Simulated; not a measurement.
# Yb7DyCu8Si8, a composed functional: a self-consistent calculation at fixed positions

Program: an electronic-structure code (development build), plane waves with its own PAW datasets. The cell is a crystal's, with a point defect. It was generated, and needn't be a real material.

## Input

Lengths are in Å, energies in eV and positions fractional. Keys for the starting density, mixing and convergence are left out.

```yaml
crystal:
  lattice:
    - [2.02513, 3.524659, -7.057705]
    - [-4.08261, 7.070363, 0.001184]
    - [2.037474, 3.534154, 7.06602]
  atoms:
    - { symbol: Yb, position: [0.967334, 0.039367, 0.985485] }
    - { symbol: Yb, position: [0.005409, 0.498769, 0.002277] }
    - { symbol: Dy, position: [0.510453, 0.9997, 0.501652] }
    - { symbol: Yb, position: [0.51891, 0.47141, 0.553007] }
    - { symbol: Yb, position: [0.264339, 0.00733, 0.759371] }
    - { symbol: Yb, position: [0.300194, 0.479153, 0.779747] }
    - { symbol: Yb, position: [0.762336, 0.989818, 0.248925] }
    - { symbol: Yb, position: [0.734538, 0.506546, 0.225267] }
    - { symbol: Cu, position: [0.04636, 0.173196, 0.292057] }
    - { symbol: Cu, position: [0.029606, 0.680016, 0.284168] }
    - { symbol: Cu, position: [0.549722, 0.162955, 0.800094] }
    - { symbol: Cu, position: [0.524471, 0.679641, 0.79095] }
    - { symbol: Cu, position: [0.461878, 0.348206, 0.183835] }
    - { symbol: Cu, position: [0.461522, 0.846899, 0.19255] }
    - { symbol: Cu, position: [0.987057, 0.313542, 0.733771] }
    - { symbol: Cu, position: [0.954729, 0.811872, 0.729219] }
    - { symbol: Si, position: [0.254969, 0.182502, 0.04351] }
    - { symbol: Si, position: [0.258461, 0.694103, 0.016774] }
    - { symbol: Si, position: [0.783491, 0.20135, 0.553387] }
    - { symbol: Si, position: [0.804148, 0.640977, 0.572441] }
    - { symbol: Si, position: [0.18174, 0.323993, 0.44356] }
    - { symbol: Si, position: [0.200879, 0.850019, 0.430105] }
    - { symbol: Si, position: [0.731445, 0.334672, 0.968946] }
    - { symbol: Si, position: [0.695857, 0.829304, 0.952933] }
kpoints:
  mp_grid: { grid: [3, 3, 3], shift: [0.5, 0.5, 0.5] }
magnetization:
  spin_polarized: false
scf:
  occupations: { method: fermi_dirac }
  lower_state_search: "off"
hamiltonian:
  pseudopotentials: { kind: paw }
  xc: { exchange: b88, correlation: pbe }
basis:
  ecutwfc: 420
```

## Result

- Free energy: -165622.4444 eV per cell, -6900.9352 eV per atom (its zero depends on the PAW datasets)
- Energy extrapolated to zero smearing: -165621.5939 eV per cell
- Valence electrons: 372
- k-points at the start of the run: 14
- Spin: not polarised

Electrons near each atom are the smooth valence density's integral over a sphere (radii in Å: Yb 1.40, Dy 1.40, Cu 1.40, Si 1.40). The spheres may overlap, only waves up to 11 Å⁻¹ are summed, and the values aren't ionic charges.

| Atom | Electrons |
|---|---|
| Yb 1 | 22.33 |
| Yb 2 | 22.27 |
| Dy 3 | 17.99 |
| Yb 4 | 22.23 |
| Yb 5 | 22.20 |
| Yb 6 | 22.21 |
| Yb 7 | 22.14 |
| Yb 8 | 22.21 |
| Cu 9 | 19.24 |
| Cu 10 | 18.83 |
| Cu 11 | 18.95 |
| Cu 12 | 18.98 |
| Cu 13 | 18.79 |
| Cu 14 | 18.71 |
| Cu 15 | 19.27 |
| Cu 16 | 18.95 |
| Si 17 | 3.85 |
| Si 18 | 3.64 |
| Si 19 | 3.59 |
| Si 20 | 3.50 |
| Si 21 | 3.71 |
| Si 22 | 3.56 |
| Si 23 | 3.82 |
| Si 24 | 3.67 |

Long-wave Fourier components of the smooth valence density, as the integral over the cell of the density times exp(-iG·r), in electrons:

| h k l | d, Å | Re | Im |
|---|---|---|---|
| 0 1 0 | 7.065 | -2.62 | -10.4 |
| 1 0 -1 | 7.062 | -7.12 | 13.0 |
| 0 1 1 | 6.322 | 2.88 | -6.92 |
| 1 1 0 | 6.315 | 2.71 | -0.01 |
| 0 0 1 | 6.312 | 25.5 | 11.1 |
| 1 0 0 | 6.301 | -2.85 | 6.15 |
| 1 1 -1 | 4.997 | -0.65 | -6.95 |
| 1 -1 -1 | 4.993 | -1.46 | 6.10 |
| 1 1 1 | 4.072 | -2.30 | 5.36 |
| 0 2 1 | 3.922 | 12.2 | -10.8 |
| 1 2 0 | 3.921 | -12.5 | -15.7 |
| 1 -1 -2 | 3.920 | 0.77 | 12.3 |
| 1 0 -2 | 3.919 | -7.29 | -20.2 |
| 2 1 -1 | 3.915 | -0.44 | 14.8 |

This state isn't known to be the ground state. Spin polarisation was switched off, and a magnetic state may lie much lower.
